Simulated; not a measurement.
# Ca7S8, r2SCAN: a self-consistent calculation at fixed positions

Program: an electronic-structure code (development build), plane waves with its own PAW datasets. The cell is a crystal's, with a point defect. It was generated, and needn't be a real material.

## Input

Lengths are in Å, energies in eV and positions fractional. Keys for the starting density, mixing and convergence are left out.

```yaml
crystal:
  lattice:
    - [0.0, 5.67052698, 5.67052698]
    - [5.67052698, 0.0, 5.67052698]
    - [5.67052698, 5.67052698, 0.0]
  atoms:
    - { symbol: Ca, position: [0.0, 0.0, 0.5] }
    - { symbol: Ca, position: [0.0, 0.5, 0.0] }
    - { symbol: Ca, position: [0.0, 0.5, 0.5] }
    - { symbol: Ca, position: [0.5, 0.0, 0.0] }
    - { symbol: Ca, position: [0.5, 0.0, 0.5] }
    - { symbol: Ca, position: [0.5, 0.5, 0.0] }
    - { symbol: Ca, position: [0.5, 0.5, 0.5] }
    - { symbol: S, position: [0.25, 0.25, 0.25] }
    - { symbol: S, position: [0.255904797, 0.255904797, 0.744095203], spin: 0.1667 }
    - { symbol: S, position: [0.255904797, 0.744095203, 0.255904797], spin: 0.1667 }
    - { symbol: S, position: [0.255904797, 0.744095203, 0.744095203], spin: 0.1667 }
    - { symbol: S, position: [0.744095203, 0.255904797, 0.255904797], spin: 0.1667 }
    - { symbol: S, position: [0.744095203, 0.255904797, 0.744095203], spin: 0.1667 }
    - { symbol: S, position: [0.744095203, 0.744095203, 0.255904797], spin: 0.1667 }
    - { symbol: S, position: [0.75, 0.75, 0.75] }
kpoints:
  mp_grid: { grid: [3, 3, 3], shift: [0.0, 0.0, 0.0] }
magnetization:
  spin_polarized: true
scf:
  occupations: { method: fermi_dirac, width: 0.0226 }
hamiltonian:
  pseudopotentials: { kind: paw }
  xc: r2scan
basis:
  ecutwfc: 500
total_charge: -1
```

## Result

- Free energy: -20024.6806 eV per cell, -1334.9787 eV per atom (its zero depends on the PAW datasets)
- Energy extrapolated to zero smearing: -20024.6741 eV per cell
- Valence electrons: 119
- k-points at the start of the run: 4
- Spin: collinear
- Total spin moment of the cell: about 0.7 μB

Electrons near each atom are the smooth valence density's integral over a sphere (radii in Å: Ca 1.40, S 1.32). The spheres may overlap, only waves up to 11 Å⁻¹ are summed, and the values aren't ionic charges. The spin moments are the program's own, from other spheres that don't overlap.

| Atom | Electrons | Spin moment, μB |
|---|---|---|
| Ca 1 | 8.46 | 0.00 |
| Ca 2 | 8.46 | 0.00 |
| Ca 3 | 8.46 | 0.00 |
| Ca 4 | 8.46 | 0.00 |
| Ca 5 | 8.46 | 0.00 |
| Ca 6 | 8.46 | 0.00 |
| Ca 7 | 8.57 | 0.00 |
| S 8 | 5.46 | 0.01 |
| S 9 | 5.38 | 0.10 |
| S 10 | 5.38 | 0.10 |
| S 11 | 5.38 | 0.10 |
| S 12 | 5.38 | 0.10 |
| S 13 | 5.38 | 0.10 |
| S 14 | 5.38 | 0.10 |
| S 15 | 5.46 | 0.01 |

Long-wave Fourier components of the smooth valence density, as its integral over the cell times exp(-iG·r), in electrons:

| h k l | d, Å | Re | Im |
|---|---|---|---|
| 1 1 1 | 6.548 | -9.60 | 0.00 |
| 0 0 1 | 6.548 | -9.60 | 0.00 |
| 0 1 0 | 6.548 | -9.60 | 0.00 |
| 1 0 0 | 6.548 | -9.60 | 0.00 |
| 0 1 1 | 5.670 | -7.83 | 0.00 |
| 1 0 1 | 5.670 | -7.83 | 0.00 |
| 1 1 0 | 5.670 | -7.83 | 0.00 |
| 1 1 2 | 4.010 | -6.68 | 0.00 |
| 1 2 1 | 4.010 | -6.68 | 0.00 |
| 1 -1 0 | 4.010 | -6.68 | 0.00 |
| 2 1 1 | 4.010 | -6.68 | 0.00 |
| 0 1 -1 | 4.010 | -6.68 | 0.00 |
| 1 0 -1 | 4.010 | -6.68 | 0.00 |
| 0 1 2 | 3.420 | -5.89 | 0.00 |

This state isn't known to be the ground state.
